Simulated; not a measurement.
# Re2O4, PBE: a self-consistent calculation at fixed positions

Program: an electronic-structure code (development build), plane waves with its own PAW datasets. The cell is a known structure type with other elements put in, at an estimated volume. It was generated, and needn't be a real material.

## Input

Lengths are in Å, energies in eV and positions fractional. Keys for the starting density, mixing and convergence are left out.

```yaml
crystal:
  lattice:
    - [4.57411847, 0.0, 0.0]
    - [0.0, 4.57411847, 0.0]
    - [0.0, 0.0, 3.00680445]
  symmetry: { detect: false, time_reversal: true }
  atoms:
    - { symbol: Re, position: [0.0, 0.0, 0.0], spin: 3.0 }
    - { symbol: Re, position: [0.5, 0.5, 0.5], spin: 3.0 }
    - { symbol: O, position: [0.304, 0.304, 0.0] }
    - { symbol: O, position: [0.696, 0.696, 0.0] }
    - { symbol: O, position: [0.804, 0.196, 0.5] }
    - { symbol: O, position: [0.196, 0.804, 0.5] }
kpoints:
  mp_grid: { grid: [4, 4, 6], shift: [0.0, 0.0, 0.5] }
magnetization:
  spin_polarized: true
scf:
  occupations: { method: fermi_dirac, width: 0.0611 }
hamiltonian:
  pseudopotentials: { kind: paw }
  xc: pbe
basis:
  ecutwfc: 420
```

## Result

- Free energy: -24002.9184 eV per cell, -4000.4864 eV per atom (its zero depends on the PAW datasets)
- Energy extrapolated to zero smearing: -24002.8967 eV per cell
- Valence electrons: 54
- k-points at the start of the run: 48
- Spin: collinear
- Total spin moment of the cell: about 0.0 μB

Electrons near each atom are the smooth valence density's integral over a sphere (radii in Å: Re 1.40, O 0.95). The spheres may overlap, only waves up to 11 Å⁻¹ are summed, and the values aren't ionic charges. The spin moments are the program's own, from other spheres that don't overlap.

| Atom | Electrons | Spin moment, μB |
|---|---|---|
| Re 1 | 14.50 | 0.68 |
| Re 2 | 14.49 | -0.68 |
| O 3 | 5.87 | -0.03 |
| O 4 | 5.87 | -0.03 |
| O 5 | 5.87 | 0.03 |
| O 6 | 5.87 | 0.03 |

Long-wave Fourier components of the smooth valence density, as its integral over the cell times exp(-iG·r), in electrons:

| h k l | d, Å | Re | Im |
|---|---|---|---|
| 1 1 0 | 3.234 | 19.5 | 0.00 |
| 1 -1 0 | 3.234 | 19.5 | 0.00 |
| 0 1 1 | 2.513 | 8.09 | 0.00 |
| 0 1 -1 | 2.513 | 8.09 | 0.00 |
| 1 0 1 | 2.513 | 8.09 | 0.00 |
| 1 0 -1 | 2.513 | 8.09 | 0.00 |
| 0 2 0 | 2.287 | 0.58 | 0.00 |
| 2 0 0 | 2.287 | 0.58 | 0.00 |
| 1 1 1 | 2.202 | -12.1 | 0.00 |
| 1 1 -1 | 2.202 | -12.1 | 0.00 |
| 1 -1 1 | 2.202 | 12.1 | 0.00 |
| 1 -1 -1 | 2.202 | 12.1 | 0.00 |
| 1 2 0 | 2.046 | 7.45 | 0.00 |
| 1 -2 0 | 2.046 | -7.45 | 0.00 |

This state isn't known to be the ground state.
